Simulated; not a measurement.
# Al7N8, r2SCAN: a self-consistent calculation at fixed positions

Program: an electronic-structure code (development build), plane waves with its own PAW datasets. The cell is a crystal's, with a point defect. It was generated, and needn't be a real material.

## Input

Lengths are in Å, energies in eV and positions fractional. Keys for the starting density, mixing and convergence are left out.

```yaml
crystal:
  lattice:
    - [0.0, 4.37615574, 4.37615574]
    - [4.37615574, 0.0, 4.37615574]
    - [4.37615574, 4.37615574, 0.0]
  atoms:
    - { symbol: Al, position: [0.0, 0.0, 0.5], spin: 0.6 }
    - { symbol: Al, position: [0.0, 0.5, 0.0], spin: 0.6 }
    - { symbol: Al, position: [0.0, 0.5, 0.5], spin: 0.6 }
    - { symbol: Al, position: [0.5, 0.0, 0.0], spin: 0.6 }
    - { symbol: Al, position: [0.5, 0.0, 0.5], spin: 0.6 }
    - { symbol: Al, position: [0.5, 0.5, 0.0], spin: 0.6 }
    - { symbol: Al, position: [0.5, 0.5, 0.5], spin: 0.6 }
    - { symbol: "N", position: [0.125, 0.125, 0.125], spin: -0.29 }
    - { symbol: "N", position: [0.125, 0.125, 0.625], spin: -0.29 }
    - { symbol: "N", position: [0.125, 0.625, 0.125], spin: -0.29 }
    - { symbol: "N", position: [0.125, 0.625, 0.625], spin: 0.6 }
    - { symbol: "N", position: [0.625, 0.125, 0.125], spin: -0.29 }
    - { symbol: "N", position: [0.625, 0.125, 0.625], spin: 0.6 }
    - { symbol: "N", position: [0.625, 0.625, 0.125], spin: 0.6 }
    - { symbol: "N", position: [0.625, 0.625, 0.625], spin: 0.6 }
kpoints:
  mp_grid: { grid: [4, 4, 4], shift: [0.0, 0.0, 0.0] }
magnetization:
  spin_polarized: true
scf:
  occupations: { method: fermi_dirac, width: 0.0489 }
  lower_state_search: "off"
hamiltonian:
  pseudopotentials: { kind: paw }
  xc: r2scan
basis:
  ecutwfc: 500
```

## Result

- Free energy: -6877.2523 eV per cell, -458.4835 eV per atom (its zero depends on the PAW datasets)
- Valence electrons: 61
- Spin: collinear
- Total spin moment of the cell: about -3.0 μB

Electrons near each atom are the smooth valence density's integral over a sphere (radii in Å: Al 1.40, N 1.02). The spheres may overlap, only waves up to 11 Å⁻¹ are summed, and the values aren't ionic charges. The spin moments are the program's own, from other spheres that don't overlap.

| Atom | Electrons | Spin moment, μB |
|---|---|---|
| Al 1 | 3.40 | 0.00 |
| Al 2 | 3.40 | 0.00 |
| Al 3 | 3.40 | 0.00 |
| Al 4 | 3.40 | 0.00 |
| Al 5 | 3.40 | 0.00 |
| Al 6 | 3.40 | 0.00 |
| Al 7 | 3.42 | 0.00 |
| N 8 | 4.91 | -0.56 |
| N 9 | 4.91 | -0.56 |
| N 10 | 4.91 | -0.56 |
| N 11 | 5.20 | 0.00 |
| N 12 | 4.91 | -0.56 |
| N 13 | 5.20 | 0.00 |
| N 14 | 5.20 | 0.00 |
| N 15 | 5.20 | 0.00 |

Long-wave Fourier components of the smooth valence density, as its integral over the cell times exp(-iG·r), in electrons:

| h k l | d, Å | Re | Im |
|---|---|---|---|
| 0 0 1 | 5.053 | -1.72 | 0.14 |
| 0 1 0 | 5.053 | -1.72 | 0.14 |
| 1 0 0 | 5.053 | -1.72 | 0.14 |
| 1 1 1 | 5.053 | -1.72 | -0.14 |
| 0 1 1 | 4.376 | -1.29 | 0.00 |
| 1 0 1 | 4.376 | -1.29 | 0.00 |
| 1 1 0 | 4.376 | -1.29 | 0.00 |
| 0 1 -1 | 3.094 | -0.64 | 0.00 |
| 1 0 -1 | 3.094 | -0.64 | 0.00 |
| 1 1 2 | 3.094 | -0.64 | 0.00 |
| 1 2 1 | 3.094 | -0.64 | 0.00 |
| 1 -1 0 | 3.094 | -0.64 | 0.00 |
| 2 1 1 | 3.094 | -0.64 | 0.00 |
| 0 1 2 | 2.639 | -0.15 | 0.12 |

This state isn't known to be the ground state.
